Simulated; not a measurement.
# Cu8Nd4, PBE: a self-consistent calculation at fixed positions

Program: an electronic-structure code (development build), plane waves with its own PAW datasets. The cell is strained, with displaced atoms. It was generated, and needn't be a real material.

## Input

Lengths are in Å, energies in eV and positions fractional. Keys for the starting density, mixing and convergence are left out.

```yaml
crystal:
  lattice:
    - [-2.191782, 3.510536, 3.542189]
    - [6.590965, 3.402426, 3.653893]
    - [2.105075, 3.385769, -3.475163]
  atoms:
    - { symbol: Cu, position: [0.149667, 0.039541, 0.916126] }
    - { symbol: Cu, position: [0.611145, 0.578937, 0.876408] }
    - { symbol: Cu, position: [0.5071, 0.101686, 0.296006] }
    - { symbol: Cu, position: [0.018974, 0.576987, 0.294962] }
    - { symbol: Cu, position: [0.329159, 0.431599, 0.08822] }
    - { symbol: Cu, position: [0.897601, 0.915051, 0.079607] }
    - { symbol: Cu, position: [0.993635, 0.413736, 0.693782] }
    - { symbol: Cu, position: [0.523946, 0.911527, 0.72734] }
    - { symbol: Nd, position: [0.535046, 0.253688, 0.695446] }
    - { symbol: Nd, position: [0.058458, 0.782914, 0.68579] }
    - { symbol: Nd, position: [0.955996, 0.259588, 0.243831] }
    - { symbol: Nd, position: [0.501935, 0.731507, 0.298155] }
kpoints:
  mp_grid: { grid: [4, 3, 4], shift: [0.0, 0.0, 0.0] }
magnetization:
  spin_polarized: false
scf:
  occupations: { method: fermi_dirac }
  lower_state_search: "off"
hamiltonian:
  pseudopotentials: { kind: paw }
  xc: pbe
basis:
  ecutwfc: 420
```

## Result

- Free energy: -82319.8765 eV per cell, -6859.9897 eV per atom (its zero depends on the PAW datasets)
- Energy extrapolated to zero smearing: -82318.7250 eV per cell
- Valence electrons: 208
- k-points at the start of the run: 26
- Spin: not polarised

Electrons near each atom are the smooth valence density's integral over a sphere (radii in Å: Cu 1.40, Nd 1.40). The spheres may overlap, only waves up to 11 Å⁻¹ are summed, and the values aren't ionic charges.

| Atom | Electrons |
|---|---|
| Cu 1 | 18.87 |
| Cu 2 | 18.65 |
| Cu 3 | 18.63 |
| Cu 4 | 18.80 |
| Cu 5 | 18.72 |
| Cu 6 | 18.94 |
| Cu 7 | 18.73 |
| Cu 8 | 18.77 |
| Nd 9 | 11.62 |
| Nd 10 | 11.61 |
| Nd 11 | 11.61 |
| Nd 12 | 11.63 |

Long-wave Fourier components of the smooth valence density, as its integral over the cell times exp(-iG·r), in electrons:

| h k l | d, Å | Re | Im |
|---|---|---|---|
| 0 1 0 | 7.548 | -0.80 | 3.36 |
| 1 0 0 | 5.117 | 1.74 | -4.15 |
| 1 1 0 | 4.986 | -25.7 | 3.78 |
| 0 1 1 | 4.957 | 0.15 | 6.70 |
| 0 0 1 | 4.887 | 28.4 | 2.61 |
| 1 0 -1 | 4.108 | 7.82 | 0.20 |
| 0 2 0 | 3.774 | 36.5 | 7.96 |
| 1 -1 0 | 3.746 | -2.40 | 1.08 |
| 1 -1 -1 | 3.686 | 48.7 | -1.23 |
| 0 2 1 | 3.661 | 1.68 | 12.7 |
| 1 2 0 | 3.596 | 10.5 | 7.57 |
| 0 1 -1 | 3.577 | 11.3 | -0.92 |
| 1 1 -1 | 3.535 | -9.73 | -5.88 |
| 1 1 1 | 3.447 | 62.4 | 2.72 |

This state isn't known to be the ground state.
